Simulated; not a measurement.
# As2Na6, a composed functional: a self-consistent calculation at fixed positions

Program: an electronic-structure code (development build), plane waves with its own PAW datasets. The cell is a known structure type with other elements put in, then strained and with its atoms displaced. It was generated, and needn't be a real material.

## Input

Lengths are in Å, energies in eV and positions fractional. Keys for the starting density, mixing and convergence are left out.

```yaml
crystal:
  lattice:
    - [4.928159, -0.055634, 0.065351]
    - [-2.51226, 4.178697, 0.014065]
    - [0.115535, 0.095417, 8.795167]
  atoms:
    - { symbol: As, position: [0.333675, 0.672564, 0.259312] }
    - { symbol: As, position: [0.716211, 0.37829, 0.745761] }
    - { symbol: Na, position: [0.012935, 0.010986, 0.26939] }
    - { symbol: Na, position: [0.991162, 0.005372, 0.738006] }
    - { symbol: Na, position: [0.312091, 0.648758, 0.593704] }
    - { symbol: Na, position: [0.669404, 0.337451, 0.077915] }
    - { symbol: Na, position: [0.338007, 0.6504, 0.916374] }
    - { symbol: Na, position: [0.673443, 0.337136, 0.406042] }
kpoints:
  mp_grid: { grid: [3, 3, 1], shift: [0, 0, 0] }
magnetization:
  spin_polarized: false
scf:
  occupations: { method: fermi_dirac }
hamiltonian:
  pseudopotentials: { kind: paw }
  xc:
    exchange: pbe
    correlation: pbe
    exx: { coeff: 0.145, omega: 0.141 }
basis:
  ecutwfc: 420
```

## Result

The hybrid ran on the mesh above. Its free energy and density were then corrected to a 4×4×2 mesh, by adding the change that a PBE run showed between the two meshes.

- Free energy: -18635.6686 eV per cell, -2329.4586 eV per atom (its zero depends on the PAW datasets)
- Valence electrons: 84
- k-points at the start of the run: 5
- Spin: not polarised

Electrons near each atom are the smooth valence density's integral over a sphere (radii in Å: As 1.40, Na 1.40). The spheres may overlap, only waves up to 11 Å⁻¹ are summed, and the values aren't ionic charges.

| Atom | Electrons |
|---|---|
| As 1 | 14.07 |
| As 2 | 14.09 |
| Na 3 | 8.41 |
| Na 4 | 8.44 |
| Na 5 | 8.35 |
| Na 6 | 8.30 |
| Na 7 | 8.31 |
| Na 8 | 8.33 |

Long-wave Fourier components of the smooth valence density, as the integral over the cell of the density times exp(-iG·r), in electrons:

| h k l | d, Å | Re | Im |
|---|---|---|---|
| 0 0 1 | 8.791 | -2.18 | 0.31 |
| 0 0 2 | 4.396 | -26.1 | 1.79 |
| 1 -1 0 | 4.280 | -12.5 | 0.92 |
| 1 0 0 | 4.193 | -7.71 | 1.10 |
| 0 1 0 | 4.149 | -16.2 | 0.91 |
| 1 -1 1 | 3.866 | 5.82 | 0.21 |
| 1 0 1 | 3.836 | -11.5 | 4.36 |
| 1 -1 -1 | 3.831 | -6.17 | -0.46 |
| 0 1 1 | 3.785 | 4.43 | -3.96 |
| 1 0 -1 | 3.735 | 6.68 | -2.67 |
| 0 1 -1 | 3.720 | -6.64 | 3.15 |
| 1 0 2 | 3.087 | -11.3 | -1.47 |
| 1 -1 2 | 3.084 | -9.18 | 0.20 |
| 0 1 2 | 3.052 | -8.38 | -1.42 |

This state isn't known to be the ground state.
